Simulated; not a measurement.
# Rh2P, PBE with spin-orbit coupling: a self-consistent calculation at fixed positions

Program: an electronic-structure code (development build), plane waves with its own PAW datasets. The cell is a known structure type with other elements put in, at an estimated volume. It was generated, and needn't be a real material.

## Input

Lengths are in Å, energies in eV and positions fractional. Keys for the starting density, mixing and convergence are left out.

```yaml
crystal:
  lattice:
    - [0.0, 2.699852, 2.699852]
    - [2.699852, 0.0, 2.699852]
    - [2.699852, 2.699852, 0.0]
  atoms:
    - { symbol: Rh, position: [0.25, 0.25, 0.25], spin: 1, spin_axis: [0.70711, 0.70711, 0.0] }
    - { symbol: Rh, position: [0.75, 0.75, 0.75], spin: 1, spin_axis: [0.70711, 0.70711, 0.0] }
    - { symbol: P, position: [0.0, 0.0, 0.0] }
kpoints:
  mp_grid: { grid: [6, 6, 6], shift: [0.0, 0.0, 0.0] }
magnetization:
  noncollinear: true
  spin_orbit: true
scf:
  occupations: { method: cold, width: 0.1395 }
hamiltonian:
  pseudopotentials: { kind: paw_fr }
  xc: pbe
basis:
  ecutwfc: 420
```

## Result

- Free energy: -13567.1582 eV per cell, -4522.3861 eV per atom (its zero depends on the PAW datasets)
- Energy extrapolated to zero smearing: -13567.1609 eV per cell
- Valence electrons: 39
- k-points at the start of the run: 46
- Spin: spinor wavefunctions, with every site's spin moment under 0.01 μB

Electrons near each atom are the smooth valence density's integral over a sphere (radii in Å: Rh 1.40, P 1.39). The spheres may overlap, only waves up to 11 Å⁻¹ are summed, and the values aren't ionic charges.

| Atom | Electrons |
|---|---|
| Rh 1 | 16.82 |
| Rh 2 | 16.82 |
| P 3 | 5.80 |

Long-wave Fourier components of the smooth valence density, as its integral over the cell times exp(-iG·r), in electrons:

| h k l | d, Å | Re | Im |
|---|---|---|---|
| 0 0 1 | 3.118 | 1.89 | 0.00 |
| 0 1 0 | 3.118 | 1.89 | 0.00 |
| 1 0 0 | 3.118 | 1.89 | 0.00 |
| 1 1 1 | 3.118 | 1.89 | 0.00 |
| 0 1 1 | 2.700 | -18.1 | 0.00 |
| 1 0 1 | 2.700 | -18.1 | 0.00 |
| 1 1 0 | 2.700 | -18.1 | 0.00 |
| 0 1 -1 | 1.909 | 12.6 | 0.00 |
| 1 0 -1 | 1.909 | 12.6 | 0.00 |
| 1 1 2 | 1.909 | 12.6 | 0.00 |
| 1 2 1 | 1.909 | 12.6 | 0.00 |
| 1 -1 0 | 1.909 | 12.6 | 0.00 |
| 2 1 1 | 1.909 | 12.6 | 0.00 |
| 0 1 2 | 1.628 | -0.20 | 0.00 |

This state isn't known to be the ground state.
